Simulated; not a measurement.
# Au2SnNd, PBE: a self-consistent calculation at fixed positions

Program: an electronic-structure code (development build), plane waves with its own PAW datasets. The cell is a known structure type with other elements put in, then strained and with its atoms displaced. It was generated, and needn't be a real material.

## Input

Lengths are in Å, energies in eV and positions fractional. Keys for the starting density, mixing and convergence are left out.

```yaml
crystal:
  lattice:
    - [-0.002502, 3.545484, 3.570791]
    - [3.575296, 0.00275, 3.565539]
    - [3.556861, 3.521797, 0.021185]
  atoms:
    - { symbol: Au, position: [0.244081, 0.197058, 0.271334] }
    - { symbol: Au, position: [0.747952, 0.779577, 0.676284] }
    - { symbol: Sn, position: [0.011137, 0.019995, 0.998313] }
    - { symbol: Nd, position: [0.450742, 0.51864, 0.521591] }
kpoints:
  mp_grid: { grid: [5, 5, 5], shift: [0.5, 0.0, 0.0] }
magnetization:
  spin_polarized: false
scf:
  occupations: { method: fermi_dirac }
  lower_state_search: "off"
hamiltonian:
  pseudopotentials: { kind: paw }
  xc: pbe
basis:
  ecutwfc: 420
```

## Result

- Free energy: -39654.6039 eV per cell, -9913.6510 eV per atom (its zero depends on the PAW datasets)
- Energy extrapolated to zero smearing: -39654.3061 eV per cell
- Valence electrons: 66
- k-points at the start of the run: 63
- Spin: not polarised

Electrons near each atom are the smooth valence density's integral over a sphere (radii in Å: Au 1.40, Sn 1.40, Nd 1.40). The spheres may overlap, only waves up to 11 Å⁻¹ are summed, and the values aren't ionic charges.

| Atom | Electrons |
|---|---|
| Au 1 | 17.91 |
| Au 2 | 17.91 |
| Sn 3 | 12.23 |
| Nd 4 | 11.60 |

Long-wave Fourier components of the smooth valence density, as its integral over the cell times exp(-iG·r), in electrons:

| h k l | d, Å | Re | Im |
|---|---|---|---|
| 1 0 0 | 4.114 | 1.96 | -3.46 |
| 1 1 1 | 4.110 | 1.79 | -2.17 |
| 0 1 0 | 4.106 | 8.60 | 0.34 |
| 0 0 1 | 4.077 | -7.10 | -0.06 |
| 0 1 1 | 3.567 | -9.08 | -9.41 |
| 1 1 0 | 3.558 | -8.78 | -2.81 |
| 1 0 1 | 3.532 | -8.13 | -3.99 |
| 1 2 1 | 2.525 | 29.6 | 3.93 |
| 1 -1 0 | 2.517 | 30.3 | 1.52 |
| 2 1 1 | 2.516 | 30.1 | 5.65 |
| 1 0 -1 | 2.513 | 29.8 | -0.97 |
| 1 1 2 | 2.502 | 28.4 | 6.08 |
| 0 1 -1 | 2.497 | 28.0 | -2.32 |
| 0 2 1 | 2.153 | -1.19 | -1.05 |

This state isn't known to be the ground state.
